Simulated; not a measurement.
# InSi3NNdO3V, r2SCAN: a self-consistent calculation at fixed positions

Program: an electronic-structure code (development build), plane waves with its own PAW datasets. The cell is a stack of two films. It was generated, and needn't be a real material.

## Input

Lengths are in Å, energies in eV and positions fractional. Keys for the starting density, mixing and convergence are left out.

```yaml
crystal:
  lattice:
    - [4.105133, 0.021286, 0.024874]
    - [-0.021286, -4.099591, -0.012951]
    - [0.054041, 0.028137, 8.937419]
  atoms:
    - { symbol: In, position: [0.24797, 0.993675, 0.397183] }
    - { symbol: Si, position: [0.69563, 0.463753, 0.399273] }
    - { symbol: Si, position: [0.730403, 0.988672, 0.127164] }
    - { symbol: Si, position: [0.195719, 0.477669, 0.140648] }
    - { symbol: "N", position: [0.684653, 0.467418, 0.13154] }
    - { symbol: Nd, position: [0.559139, 0.798035, 0.682253] }
    - { symbol: O, position: [0.575554, 0.273127, 0.870064] }
    - { symbol: O, position: [0.096511, 0.267225, 0.680245] }
    - { symbol: O, position: [0.074551, 0.7593, 0.861653] }
    - { symbol: V, position: [0.025049, 0.249583, 0.874242] }
kpoints:
  mp_grid: { grid: [5, 5, 2], shift: [0.5, 0.5, 0.5] }
magnetization:
  spin_polarized: false
scf:
  occupations: { method: fermi_dirac }
  lower_state_search: standard
hamiltonian:
  pseudopotentials: { kind: paw }
  xc: r2scan
basis:
  ecutwfc: 500
```

## Result

- Free energy: -19878.8141 eV per cell, -1987.8814 eV per atom (its zero depends on the PAW datasets)
- Energy extrapolated to zero smearing: -19878.5826 eV per cell
- Valence electrons: 75
- k-points at the start of the run: 25
- Spin: not polarised

Electrons near each atom are the smooth valence density's integral over a sphere (radii in Å: In 1.40, Si 1.40, N 1.02, Nd 1.40, O 0.95, V 1.40). The spheres may overlap, only waves up to 11 Å⁻¹ are summed, and the values aren't ionic charges.

| Atom | Electrons |
|---|---|
| In 1 | 11.53 |
| Si 2 | 3.06 |
| Si 3 | 3.27 |
| Si 4 | 3.33 |
| N 5 | 4.86 |
| Nd 6 | 11.45 |
| O 7 | 5.68 |
| O 8 | 5.68 |
| O 9 | 5.65 |
| V 10 | 13.13 |

Long-wave Fourier components of the smooth valence density, as its integral over the cell times exp(-iG·r), in electrons:

| h k l | d, Å | Re | Im |
|---|---|---|---|
| 0 0 1 | 8.937 | 4.07 | 16.1 |
| 0 0 2 | 4.468 | -8.31 | 12.7 |
| 1 0 0 | 4.105 | 4.03 | -5.12 |
| 0 1 0 | 4.099 | 5.25 | -7.46 |
| 1 0 1 | 3.747 | 6.52 | 12.1 |
| 0 1 -1 | 3.735 | -12.4 | -8.47 |
| 0 1 1 | 3.717 | -6.17 | -8.61 |
| 1 0 -1 | 3.713 | 8.28 | 2.77 |
| 1 0 2 | 3.041 | 11.7 | 9.16 |
| 0 1 -2 | 3.030 | -7.55 | -9.70 |
| 0 1 2 | 3.011 | 9.79 | 6.58 |
| 1 0 -2 | 3.005 | -9.38 | -12.3 |
| 0 0 3 | 2.979 | -3.93 | -3.50 |
| 1 -1 0 | 2.916 | 1.00 | 0.28 |

This state isn't known to be the ground state.
